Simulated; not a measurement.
# La2Ge6, r2SCAN: a self-consistent calculation at fixed positions

Program: an electronic-structure code (development build), plane waves with its own PAW datasets. The cell is a known structure type with other elements put in, at an estimated volume. It was generated, and needn't be a real material.

## Input

Lengths are in Å, energies in eV and positions fractional. Keys for the starting density, mixing and convergence are left out.

```yaml
crystal:
  lattice:
    - [4.176379, 0.0, 0.0]
    - [2.088189, -10.704425, 0.0]
    - [0.0, 0.0, -4.04929]
  atoms:
    - { symbol: La, position: [0.4161, 0.1678, 0.75] }
    - { symbol: La, position: [0.5839, 0.8322, 0.25] }
    - { symbol: Ge, position: [0.0375, 0.925, 0.75] }
    - { symbol: Ge, position: [0.9625, 0.075, 0.25] }
    - { symbol: Ge, position: [0.8044, 0.3912, 0.75] }
    - { symbol: Ge, position: [0.1956, 0.6088, 0.25] }
    - { symbol: Ge, position: [0.697, 0.606, 0.75] }
    - { symbol: Ge, position: [0.303, 0.394, 0.25] }
kpoints:
  mp_grid: { grid: [5, 2, 5], shift: [0.5, 0.5, 0.5] }
magnetization:
  spin_polarized: false
scf:
  occupations: { method: fermi_dirac }
  lower_state_search: "off"
hamiltonian:
  pseudopotentials: { kind: paw }
  xc: r2scan
basis:
  ecutwfc: 500
```

## Result

- Free energy: -38350.3382 eV per cell, -4793.7923 eV per atom (its zero depends on the PAW datasets)
- Energy extrapolated to zero smearing: -38350.2889 eV per cell
- Valence electrons: 106
- k-points at the start of the run: 15
- Spin: not polarised

Electrons near each atom are the smooth valence density's integral over a sphere (radii in Å: La 1.40, Ge 1.40). The spheres may overlap, only waves up to 11 Å⁻¹ are summed, and the values aren't ionic charges.

| Atom | Electrons |
|---|---|
| La 1 | 8.29 |
| La 2 | 8.29 |
| Ge 3 | 13.08 |
| Ge 4 | 13.08 |
| Ge 5 | 12.91 |
| Ge 6 | 12.91 |
| Ge 7 | 12.92 |
| Ge 8 | 12.92 |

Long-wave Fourier components of the smooth valence density, as the integral over the cell of the density times exp(-iG·r), in electrons:

| h k l | d, Å | Re | Im |
|---|---|---|---|
| 0 1 0 | 10.704 | -8.18 | 0.00 |
| 0 2 0 | 5.352 | 17.1 | 0.00 |
| 1 1 0 | 4.099 | 11.5 | 0.00 |
| 1 0 0 | 4.099 | 11.5 | 0.00 |
| 1 2 0 | 3.604 | 16.0 | 0.00 |
| 1 -1 0 | 3.604 | 16.0 | 0.00 |
| 0 3 0 | 3.568 | 11.6 | 0.00 |
| 0 2 1 | 3.229 | -9.05 | 0.00 |
| 0 2 -1 | 3.229 | 9.05 | 0.00 |
| 1 3 0 | 2.990 | 14.1 | 0.00 |
| 1 -2 0 | 2.990 | 14.1 | 0.00 |
| 1 0 1 | 2.881 | -27.5 | 0.00 |
| 1 0 -1 | 2.881 | 27.5 | 0.00 |
| 1 1 1 | 2.881 | 27.5 | 0.00 |

This state isn't known to be the ground state.
